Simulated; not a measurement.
# Pb4Ho2, r2SCAN: a self-consistent calculation at fixed positions

Program: an electronic-structure code (development build), plane waves with its own PAW datasets. The cell is a known structure type with other elements put in, at an estimated volume. It was generated, and needn't be a real material.

## Input

Lengths are in Å, energies in eV and positions fractional. Keys for the starting density, mixing and convergence are left out.

```yaml
crystal:
  lattice:
    - [4.411936, 0.0, 0.0]
    - [0.0, 4.411936, 0.0]
    - [0.0, 0.0, 8.841738]
  atoms:
    - { symbol: Pb, position: [0.0, 0.0, 0.0] }
    - { symbol: Pb, position: [0.5, 0.5, 0.0] }
    - { symbol: Pb, position: [0.5, 0.0, 0.643] }
    - { symbol: Pb, position: [0.0, 0.5, 0.357] }
    - { symbol: Ho, position: [0.5, 0.0, 0.28] }
    - { symbol: Ho, position: [0.0, 0.5, 0.72] }
kpoints:
  mp_grid: { grid: [4, 4, 2], shift: [0.0, 0.0, 0.5] }
magnetization:
  spin_polarized: false
scf:
  occupations: { method: fermi_dirac, width: 0.0139 }
  lower_state_search: "off"
hamiltonian:
  pseudopotentials: { kind: paw }
  xc: r2scan
basis:
  ecutwfc: 500
```

## Result

- Free energy: -70340.2230 eV per cell, -11723.3705 eV per atom (its zero depends on the PAW datasets)
- Energy extrapolated to zero smearing: -70340.1907 eV per cell
- Valence electrons: 98
- k-points at the start of the run: 6
- Spin: not polarised

Electrons near each atom are the smooth valence density's integral over a sphere (radii in Å: Pb 1.40, Ho 1.40). The spheres may overlap, only waves up to 11 Å⁻¹ are summed, and the values aren't ionic charges.

| Atom | Electrons |
|---|---|
| Pb 1 | 12.13 |
| Pb 2 | 12.13 |
| Pb 3 | 12.11 |
| Pb 4 | 12.11 |
| Ho 5 | 18.92 |
| Ho 6 | 18.92 |

Long-wave Fourier components of the smooth valence density, as its integral over the cell times exp(-iG·r), in electrons:

| h k l | d, Å | Re | Im |
|---|---|---|---|
| 0 0 1 | 8.842 | 2.31 | 0.00 |
| 0 0 2 | 4.421 | -15.1 | 0.00 |
| 0 1 1 | 3.948 | 0.00 | -16.2 |
| 0 1 -1 | 3.948 | 0.00 | 16.2 |
| 1 0 1 | 3.948 | 0.00 | 16.2 |
| 1 0 -1 | 3.948 | 0.00 | -16.2 |
| 0 1 2 | 3.123 | 0.00 | -4.99 |
| 0 1 -2 | 3.123 | 0.00 | 4.99 |
| 1 0 2 | 3.123 | 0.00 | 4.99 |
| 1 0 -2 | 3.123 | 0.00 | -4.99 |
| 1 1 0 | 3.120 | -27.6 | 0.00 |
| 1 -1 0 | 3.120 | -27.6 | 0.00 |
| 0 0 3 | 2.947 | 42.2 | 0.00 |
| 1 1 1 | 2.942 | 28.7 | 0.00 |

A later search on this cell and these settings reached a state 48 meV per atom lower, so the state above isn't the ground state.
